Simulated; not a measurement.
# DyH2, a composed functional: a self-consistent calculation at fixed positions

Program: an electronic-structure code (development build), plane waves with its own PAW datasets. The cell is disordered. It was generated, and needn't be a real material.

## Input

Lengths are in Å, energies in eV and positions fractional. Keys for the starting density, mixing and convergence are left out.

```yaml
crystal:
  lattice:
    - [3.626327, -0.292288, 0.510681]
    - [-0.015164, 3.627418, -0.106013]
    - [0.15375, -0.126531, 3.024805]
  atoms:
    - { symbol: Dy, position: [0.931898, 0.048466, 0.328134] }
    - { symbol: H, position: [0.318291, 0.791231, 0.716171] }
    - { symbol: H, position: [0.433868, 0.261255, 0.818638] }
kpoints:
  mp_grid: { grid: [5, 5, 6], shift: [0.0, 0.0, 0.0] }
magnetization:
  spin_polarized: false
scf:
  occupations: { method: tetrahedron }
  lower_state_search: "off"
hamiltonian:
  pseudopotentials: { kind: paw }
  xc: { exchange: { rpbe: 0.12, rpw86: 0.88 }, correlation: lyp }
basis:
  ecutwfc: 420
```

## Result

- Free energy: -10683.8458 eV per cell, -3561.2819 eV per atom (its zero depends on the PAW datasets)
- Valence electrons: 22
- k-points at the start of the run: 76
- Spin: not polarised

Electrons near each atom are the smooth valence density's integral over a sphere (radii in Å: Dy 1.40, H 0.66). The spheres may overlap, only waves up to 11 Å⁻¹ are summed, and the values aren't ionic charges.

| Atom | Electrons |
|---|---|
| Dy 1 | 17.97 |
| H 2 | 0.66 |
| H 3 | 0.66 |

Long-wave Fourier components of the smooth valence density, as the integral over the cell of the density times exp(-iG·r), in electrons:

| h k l | d, Å | Re | Im |
|---|---|---|---|
| 0 1 0 | 3.609 | 13.7 | -4.31 |
| 1 0 0 | 3.595 | 11.8 | 4.74 |
| 0 0 1 | 2.970 | -5.76 | -9.58 |
| 1 -1 0 | 2.649 | 8.23 | 7.21 |
| 1 0 1 | 2.534 | -0.06 | -11.9 |
| 1 1 0 | 2.456 | 11.2 | 1.60 |
| 0 1 -1 | 2.359 | -1.97 | 9.72 |
| 0 1 1 | 2.234 | -7.16 | -7.22 |
| 1 -1 1 | 2.180 | 2.97 | -9.95 |
| 1 0 -1 | 2.105 | -8.17 | 6.25 |
| 1 1 1 | 1.982 | -3.37 | -7.59 |
| 1 -1 -1 | 1.822 | -7.36 | 2.68 |
| 1 1 -1 | 1.814 | -4.44 | 6.29 |
| 0 2 0 | 1.805 | 5.44 | -4.09 |

This state isn't known to be the ground state. Spin polarisation was switched off, and a magnetic state may lie much lower.
